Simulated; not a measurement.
# Y2O4Cu2, PBE with spin-orbit coupling: a self-consistent calculation at fixed positions

Program: an electronic-structure code (development build), plane waves with its own PAW datasets. The cell matches entry 1531596 of the Crystallography Open Database, at 0.991 times its volume per atom.

## Input

Lengths are in Å, energies in eV and positions fractional. Keys for the starting density, mixing and convergence are left out.

```yaml
crystal:
  lattice:
    - [1.764232, 3.055736, 0.0]
    - [-1.764232, 3.055736, 0.0]
    - [0.0, 0.0, 11.370019]
  atoms:
    - { symbol: "Y", position: [0.0, 0.0, 0.0] }
    - { symbol: "Y", position: [0.0, 0.0, 0.5] }
    - { symbol: O, position: [0.3333, 0.3334, 0.0905] }
    - { symbol: O, position: [0.6666, 0.6667, 0.5905] }
    - { symbol: O, position: [0.3333, 0.3334, 0.4095] }
    - { symbol: O, position: [0.6667, 0.6667, 0.9095] }
    - { symbol: Cu, position: [0.3333, 0.3334, 0.25], spin: 1, spin_axis: [0.0, 0.0, 1.0] }
    - { symbol: Cu, position: [0.6666, 0.6667, 0.75], spin: 1, spin_axis: [0.0, 0.0, 1.0] }
kpoints:
  mp_grid: { grid: [6, 6, 2], shift: [0.0, 0.0, 0.5] }
magnetization:
  noncollinear: true
  spin_orbit: true
scf:
  occupations: { method: cold, width: 0.1646 }
hamiltonian:
  pseudopotentials: { kind: paw_fr }
  xc: pbe
basis:
  ecutwfc: 420
```

## Result

- Free energy: -23228.8162 eV per cell, -2903.6020 eV per atom (its zero depends on the PAW datasets)
- Energy extrapolated to zero smearing: -23228.8162 eV per cell
- Valence electrons: 84
- k-points at the start of the run: 72
- Spin: spinor wavefunctions, with every site's spin moment under 0.01 μB

Electrons near each atom are the smooth valence density's integral over a sphere (radii in Å: Y 1.40, O 0.95, Cu 1.40). The spheres may overlap, only waves up to 11 Å⁻¹ are summed, and the values aren't ionic charges.

| Atom | Electrons |
|---|---|
| Y 1 | 9.04 |
| Y 2 | 9.04 |
| O 3 | 5.76 |
| O 4 | 5.76 |
| O 5 | 5.76 |
| O 6 | 5.76 |
| Cu 7 | 19.08 |
| Cu 8 | 19.08 |

Long-wave Fourier components of the smooth valence density, as its integral over the cell times exp(-iG·r), in electrons:

| h k l | d, Å | Re | Im |
|---|---|---|---|
| 0 0 2 | 5.685 | -8.38 | 0.00 |
| 0 1 0 | 3.056 | -13.1 | 0.01 |
| 1 0 0 | 3.056 | -13.1 | -0.01 |
| 1 1 0 | 3.056 | -13.1 | 0.00 |
| 0 1 1 | 2.951 | -33.3 | 0.01 |
| 0 1 -1 | 2.951 | 33.3 | -0.01 |
| 1 0 1 | 2.951 | -33.3 | -0.01 |
| 1 0 -1 | 2.951 | 33.3 | 0.01 |
| 1 1 1 | 2.951 | 33.3 | 0.00 |
| 1 1 -1 | 2.951 | -33.3 | 0.00 |
| 0 0 4 | 2.842 | 27.3 | 0.00 |
| 0 1 2 | 2.692 | 19.5 | 0.00 |
| 0 1 -2 | 2.692 | 19.5 | 0.00 |
| 1 0 2 | 2.692 | 19.5 | 0.01 |

This state isn't known to be the ground state.
